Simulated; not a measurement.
# CrI2, PBE0: a self-consistent calculation at fixed positions

Program: an electronic-structure code (development build), plane waves with its own PAW datasets. The cell is a known structure type with other elements put in, at an estimated volume. It was generated, and needn't be a real material.

## Input

Lengths are in Å, energies in eV and positions fractional. Keys for the starting density, mixing and convergence are left out.

```yaml
crystal:
  lattice:
    - [2.016101, 3.491989, 0.0]
    - [-2.016101, 3.491989, 0.0]
    - [0.0, 0.0, 6.77125]
  atoms:
    - { symbol: Cr, position: [0.0, 0.0, 0.0], spin: 3.0 }
    - { symbol: I, position: [0.33333, 0.33334, 0.25], spin: 0.0 }
    - { symbol: I, position: [0.66667, 0.66666, 0.75], spin: 0.0 }
kpoints:
  mp_grid: { grid: [5, 5, 3], shift: [0, 0, 0] }
magnetization:
  spin_polarized: true
scf:
  occupations: { method: fermi_dirac }
hamiltonian:
  pseudopotentials: { kind: paw }
  xc: pbe0
basis:
  ecutwfc: 420
```

## Result

- Free energy: -18412.2452 eV per cell, -6137.4151 eV per atom (its zero depends on the PAW datasets)
- Energy extrapolated to zero smearing: -18412.2451 eV per cell
- Valence electrons: 48
- k-points at the start of the run: 12
- Spin: collinear
- Total spin moment of the cell: about 4.0 μB

Electrons near each atom are the smooth valence density's integral over a sphere (radii in Å: Cr 1.40, I 1.40). The spheres may overlap, only waves up to 11 Å⁻¹ are summed, and the values aren't ionic charges. The spin moments are the program's own, from other spheres that don't overlap.

| Atom | Electrons | Spin moment, μB |
|---|---|---|
| Cr 1 | 12.83 | 3.76 |
| I 2 | 15.15 | -0.02 |
| I 3 | 15.15 | -0.02 |

Long-wave Fourier components of the smooth valence density, as its integral over the cell times exp(-iG·r), in electrons:

| h k l | d, Å | Re | Im |
|---|---|---|---|
| 0 0 1 | 6.771 | 12.6 | 0.00 |
| 0 1 0 | 3.492 | -1.22 | 0.00 |
| 1 0 0 | 3.492 | -1.23 | 0.00 |
| 1 1 0 | 3.492 | -1.22 | 0.00 |
| 0 0 2 | 3.386 | -12.3 | 0.00 |
| 0 1 1 | 3.104 | -8.54 | 0.00 |
| 0 1 -1 | 3.104 | 27.5 | 0.00 |
| 1 0 1 | 3.104 | -8.52 | 0.00 |
| 1 0 -1 | 3.104 | 27.6 | 0.00 |
| 1 1 1 | 3.104 | 27.5 | 0.00 |
| 1 1 -1 | 3.104 | -8.54 | 0.00 |
| 0 1 2 | 2.431 | 16.2 | 0.00 |
| 0 1 -2 | 2.431 | 16.2 | 0.00 |
| 1 0 2 | 2.431 | 16.1 | 0.00 |

This state isn't known to be the ground state.
